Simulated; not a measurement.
# Lu2Ni2, PBE: a self-consistent calculation at fixed positions

Program: an electronic-structure code (development build), plane waves with its own PAW datasets. The cell is a known structure type with other elements put in, at an estimated volume, with no exact symmetry. It was generated, and needn't be a real material.

## Input

Lengths are in Å, energies in eV and positions fractional. Keys for the starting density, mixing and convergence are left out.

```yaml
crystal:
  lattice:
    - [3.395581, 0.026473, 0.011192]
    - [0.026473, 3.403431, 0.000515]
    - [0.022384, 0.00103, 6.46439]
  atoms:
    - { symbol: Lu, position: [0.992724, 0.945663, 0.4835585] }
    - { symbol: Ni, position: [0.455826, 0.561389, 0.284052], spin: 1.98, spin_axis: [0.0, 0.0, 1.0] }
    - { symbol: Lu, position: [0.992724, 0.945663, 0.9835585] }
    - { symbol: Ni, position: [0.455826, 0.561389, 0.784052], spin: 1.98, spin_axis: [0.86603, 0.0, -0.5] }
kpoints:
  mp_grid: { grid: [5, 5, 3], shift: [0.0, 0.0, 0.5] }
magnetization:
  noncollinear: true
  spin_orbit: false
scf:
  occupations: { method: fermi_dirac }
hamiltonian:
  pseudopotentials: { kind: paw }
  xc: pbe
basis:
  ecutwfc: 420
```

## Result

The moments were held by a constraint that the input above leaves out: spin_locking {"lock_directions": true}.

- Free energy: -41144.9945 eV per cell, -10286.2486 eV per atom (its zero depends on the PAW datasets)
- Energy extrapolated to zero smearing: -41144.9312 eV per cell
- Valence electrons: 86
- k-points at the start of the run: 38
- Spin: spinor wavefunctions, with every site's spin moment under 0.01 μB

Electrons near each atom are the smooth valence density's integral over a sphere (radii in Å: Lu 1.40, Ni 1.38). The spheres may overlap, only waves up to 11 Å⁻¹ are summed, and the values aren't ionic charges.

| Atom | Electrons |
|---|---|
| Lu 1 | 23.06 |
| Ni 2 | 17.64 |
| Lu 3 | 23.06 |
| Ni 4 | 17.64 |

Long-wave Fourier components of the smooth valence density, as its integral over the cell times exp(-iG·r), in electrons:

| h k l | d, Å | Re | Im |
|---|---|---|---|
| 0 1 0 | 3.403 | 7.94 | 23.3 |
| 1 0 0 | 3.395 | 8.95 | -6.27 |
| 0 0 2 | 3.232 | 9.37 | 19.2 |
| 1 1 0 | 2.422 | 51.5 | 8.61 |
| 1 -1 0 | 2.385 | 46.8 | 6.17 |
| 1 0 2 | 2.349 | 51.5 | 3.71 |
| 0 1 2 | 2.344 | 40.8 | -2.10 |
| 0 1 -2 | 2.343 | 52.3 | 4.88 |
| 1 0 -2 | 2.333 | 46.3 | 10.7 |
| 1 1 2 | 1.943 | 2.83 | 24.0 |
| 1 1 -2 | 1.934 | 4.69 | -2.01 |
| 1 -1 2 | 1.923 | 4.47 | -6.83 |
| 1 -1 -2 | 1.915 | 11.9 | -29.3 |
| 0 2 0 | 1.702 | 29.0 | 0.43 |
